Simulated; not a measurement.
# TiHf7O16, r2SCAN: a self-consistent calculation at fixed positions

Program: an electronic-structure code (development build), plane waves with its own PAW datasets. The cell is a crystal's, with a point defect. It was generated, and needn't be a real material.

## Input

Lengths are in Å, energies in eV and positions fractional. Keys for the starting density, mixing and convergence are left out.

```yaml
crystal:
  lattice:
    - [0.0, 5.09632835, 5.09632835]
    - [5.09632835, 0.0, 5.09632835]
    - [5.09632835, 5.09632835, 0.0]
  atoms:
    - { symbol: Ti, position: [0.0, 0.0, 0.0], spin: -1.0 }
    - { symbol: Hf, position: [0.0, 0.0, 0.5] }
    - { symbol: Hf, position: [0.0, 0.5, 0.0] }
    - { symbol: Hf, position: [0.0, 0.5, 0.5] }
    - { symbol: Hf, position: [0.5, 0.0, 0.0] }
    - { symbol: Hf, position: [0.5, 0.0, 0.5] }
    - { symbol: Hf, position: [0.5, 0.5, 0.0] }
    - { symbol: Hf, position: [0.5, 0.5, 0.5] }
    - { symbol: O, position: [0.125, 0.125, 0.125] }
    - { symbol: O, position: [0.125, 0.125, 0.625] }
    - { symbol: O, position: [0.125, 0.625, 0.125] }
    - { symbol: O, position: [0.125, 0.625, 0.625] }
    - { symbol: O, position: [0.625, 0.125, 0.125] }
    - { symbol: O, position: [0.625, 0.125, 0.625] }
    - { symbol: O, position: [0.625, 0.625, 0.125] }
    - { symbol: O, position: [0.625, 0.625, 0.625] }
    - { symbol: O, position: [0.375, 0.375, 0.375] }
    - { symbol: O, position: [0.375, 0.375, 0.875] }
    - { symbol: O, position: [0.375, 0.875, 0.375] }
    - { symbol: O, position: [0.375, 0.875, 0.875] }
    - { symbol: O, position: [0.875, 0.375, 0.375] }
    - { symbol: O, position: [0.875, 0.375, 0.875] }
    - { symbol: O, position: [0.875, 0.875, 0.375] }
    - { symbol: O, position: [0.875, 0.875, 0.875] }
kpoints:
  mp_grid: { grid: [3, 3, 3], shift: [0.0, 0.0, 0.0] }
magnetization:
  spin_polarized: true
scf:
  occupations: { method: gaussian, width: 0.088 }
  lower_state_search: "off"
hamiltonian:
  pseudopotentials: { kind: paw }
  xc: r2scan
basis:
  ecutwfc: 500
total_charge: -2
```

## Result

- Free energy: -121743.0784 eV per cell, -5072.6283 eV per atom (its zero depends on the PAW datasets)
- Valence electrons: 292
- Spin: collinear

Electrons near each atom are the smooth valence density's integral over a sphere (radii in Å: Ti 1.40, Hf 1.40, O 0.95). The spheres may overlap, only waves up to 11 Å⁻¹ are summed, and the values aren't ionic charges. The spin moments are the program's own, from other spheres that don't overlap.

| Atom | Electrons | Spin moment, μB |
|---|---|---|
| Ti 1 | 11.15 | -1.23 |
| Hf 2 | 24.12 | -0.01 |
| Hf 3 | 24.12 | -0.01 |
| Hf 4 | 24.12 | -0.01 |
| Hf 5 | 24.12 | -0.01 |
| Hf 6 | 24.12 | -0.01 |
| Hf 7 | 24.12 | -0.01 |
| Hf 8 | 24.15 | -0.02 |
| O 9 | 5.84 | -0.01 |
| O 10 | 5.84 | -0.01 |
| O 11 | 5.84 | -0.01 |
| O 12 | 5.87 | 0.00 |
| O 13 | 5.84 | -0.01 |
| O 14 | 5.87 | 0.00 |
| O 15 | 5.87 | 0.00 |
| O 16 | 5.87 | 0.00 |
| O 17 | 5.87 | 0.00 |
| O 18 | 5.87 | 0.00 |
| O 19 | 5.87 | 0.00 |
| O 20 | 5.84 | -0.01 |
| O 21 | 5.87 | 0.00 |
| O 22 | 5.84 | -0.01 |
| O 23 | 5.84 | -0.01 |
| O 24 | 5.84 | -0.01 |

Long-wave Fourier components of the smooth valence density, as its integral over the cell times exp(-iG·r), in electrons:

| h k l | d, Å | Re | Im |
|---|---|---|---|
| 0 0 1 | 5.885 | -12.4 | 0.00 |
| 0 1 0 | 5.885 | -12.4 | 0.00 |
| 1 0 0 | 5.885 | -12.4 | 0.00 |
| 1 1 1 | 5.885 | -12.4 | 0.00 |
| 0 1 1 | 5.096 | -12.1 | 0.00 |
| 1 0 1 | 5.096 | -12.1 | 0.00 |
| 1 1 0 | 5.096 | -12.1 | 0.00 |
| 0 1 -1 | 3.604 | -10.8 | 0.00 |
| 1 0 -1 | 3.604 | -10.8 | 0.00 |
| 1 1 2 | 3.604 | -10.8 | 0.00 |
| 1 2 1 | 3.604 | -10.8 | 0.00 |
| 1 -1 0 | 3.604 | -10.8 | 0.00 |
| 2 1 1 | 3.604 | -10.8 | 0.00 |
| 0 1 2 | 3.073 | -10.1 | 0.00 |

This state isn't known to be the ground state.
